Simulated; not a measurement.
# VH2, PBE: a self-consistent calculation at fixed positions

Program: an electronic-structure code (development build), plane waves with its own PAW datasets. The system is an isolated atom, molecule or cluster in a periodic box.

## Input

Lengths are in Å, energies in eV and positions fractional. Keys for the starting density, mixing and convergence are left out.

```yaml
crystal:
  lattice:
    - [12.845248, 0.0, 0.0]
    - [0.0, 12.845248, 0.0]
    - [0.0, 0.0, 12.845248]
  atoms:
    - { symbol: V, position: [0.5, 0.5, 0.5] }
    - { symbol: H, position: [0.618584607, 0.5, 0.582265761] }
    - { symbol: H, position: [0.381415393, 0.5, 0.582265761] }
kpoints:
  mp_grid: { grid: [1, 1, 1], shift: [0.0, 0.0, 0.0] }
magnetization:
  spin_polarized: false
scf:
  occupations: { method: fermi_dirac }
  lower_state_search: "off"
hamiltonian:
  pseudopotentials: { kind: paw }
  xc: pbe
total_charge: 1
basis:
  ecutwfc: 420
```

## Result

- Free energy: -2931.5200 eV per cell, -977.1733 eV per atom (its zero depends on the PAW datasets)
- Energy extrapolated to zero smearing: -2931.3250 eV per cell
- Valence electrons: 14
- k-points at the start of the run: 1
- Spin: not polarised

Electrons near each atom are the smooth valence density's integral over a sphere (radii in Å: V 1.40, H 0.66). The spheres may overlap, only waves up to 11 Å⁻¹ are summed, and the values aren't ionic charges.

| Atom | Electrons |
|---|---|
| V 1 | 11.45 |
| H 2 | 0.56 |
| H 3 | 0.56 |

Long-wave Fourier components of the smooth valence density, as its integral over the cell times exp(-iG·r), in electrons:

| h k l | d, Å | Re | Im |
|---|---|---|---|
| 0 0 1 | 12.845 | -13.4 | 1.15 |
| 0 1 0 | 12.845 | -13.7 | 0.00 |
| 1 0 0 | 12.845 | -13.1 | 0.00 |
| 0 1 1 | 9.083 | 13.2 | -1.11 |
| 0 1 -1 | 9.083 | 13.2 | 1.11 |
| 1 0 1 | 9.083 | 12.7 | -0.86 |
| 1 0 -1 | 9.083 | 12.7 | 0.86 |
| 1 1 0 | 9.083 | 12.9 | 0.00 |
| 1 -1 0 | 9.083 | 12.9 | 0.00 |
| 1 1 1 | 7.416 | -12.4 | 0.84 |
| 1 1 -1 | 7.416 | -12.4 | -0.84 |
| 1 -1 1 | 7.416 | -12.4 | 0.84 |
| 1 -1 -1 | 7.416 | -12.4 | -0.84 |
| 0 0 2 | 6.423 | 11.9 | -1.86 |

This state isn't known to be the ground state.
